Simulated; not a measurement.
# SeSc, a composed functional with spin-orbit coupling: a self-consistent calculation at fixed positions

Program: an electronic-structure code (development build), plane waves with its own PAW datasets. The cell matches entry 1537916 of the Crystallography Open Database, at 0.977 times its volume per atom.

## Input

Lengths are in Å, energies in eV and positions fractional. Keys for the starting density, mixing and convergence are left out.

```yaml
crystal:
  lattice:
    - [0.0, 2.697083, 2.697083]
    - [2.697083, 0.0, 2.697083]
    - [2.697083, 2.697083, 0.0]
  atoms:
    - { symbol: Se, position: [0.5, 0.5, 0.5] }
    - { symbol: Sc, position: [0.0, 0.0, 0.0] }
kpoints:
  mp_grid: { grid: [4, 4, 4], shift: [0, 0, 0] }
magnetization:
  noncollinear: true
  spin_orbit: true
scf:
  occupations: { method: fermi_dirac }
hamiltonian:
  pseudopotentials: { kind: paw_fr }
  xc:
    exchange: pbe
    correlation: pbe
    exx: { coeff: 0.391, omega: 0.311 }
basis:
  ecutwfc: 420
```

## Result

The hybrid ran on the mesh above. Its free energy and density were then corrected to a 6×6×6 mesh, by adding the change that a PBE run showed between the two meshes.

- Free energy: -7609.4518 eV per cell, -3804.7259 eV per atom (its zero depends on the PAW datasets)
- Valence electrons: 27
- k-points at the start of the run: 8
- Spin: spinor wavefunctions, with every site's spin moment under 0.01 μB

Electrons near each atom are the smooth valence density's integral over a sphere (radii in Å: Se 1.40, Sc 1.40). The spheres may overlap, only waves up to 11 Å⁻¹ are summed, and the values aren't ionic charges.

| Atom | Electrons |
|---|---|
| Se 1 | 15.35 |
| Sc 2 | 9.59 |

Long-wave Fourier components of the smooth valence density, as its integral over the cell times exp(-iG·r), in electrons:

| h k l | d, Å | Re | Im |
|---|---|---|---|
| 0 0 1 | 3.114 | -4.73 | 0.00 |
| 0 1 0 | 3.114 | -4.73 | 0.00 |
| 1 0 0 | 3.114 | -4.73 | 0.00 |
| 1 1 1 | 3.114 | -4.73 | 0.00 |
| 0 1 1 | 2.697 | 15.8 | 0.00 |
| 1 0 1 | 2.697 | 15.8 | 0.00 |
| 1 1 0 | 2.697 | 15.8 | 0.00 |
| 0 1 -1 | 1.907 | 11.2 | 0.00 |
| 1 0 -1 | 1.907 | 11.2 | 0.00 |
| 1 1 2 | 1.907 | 11.2 | 0.00 |
| 1 2 1 | 1.907 | 11.2 | 0.00 |
| 1 -1 0 | 1.907 | 11.2 | 0.00 |
| 2 1 1 | 1.907 | 11.2 | 0.00 |
| 0 1 2 | 1.626 | -3.27 | 0.00 |

This state isn't known to be the ground state.
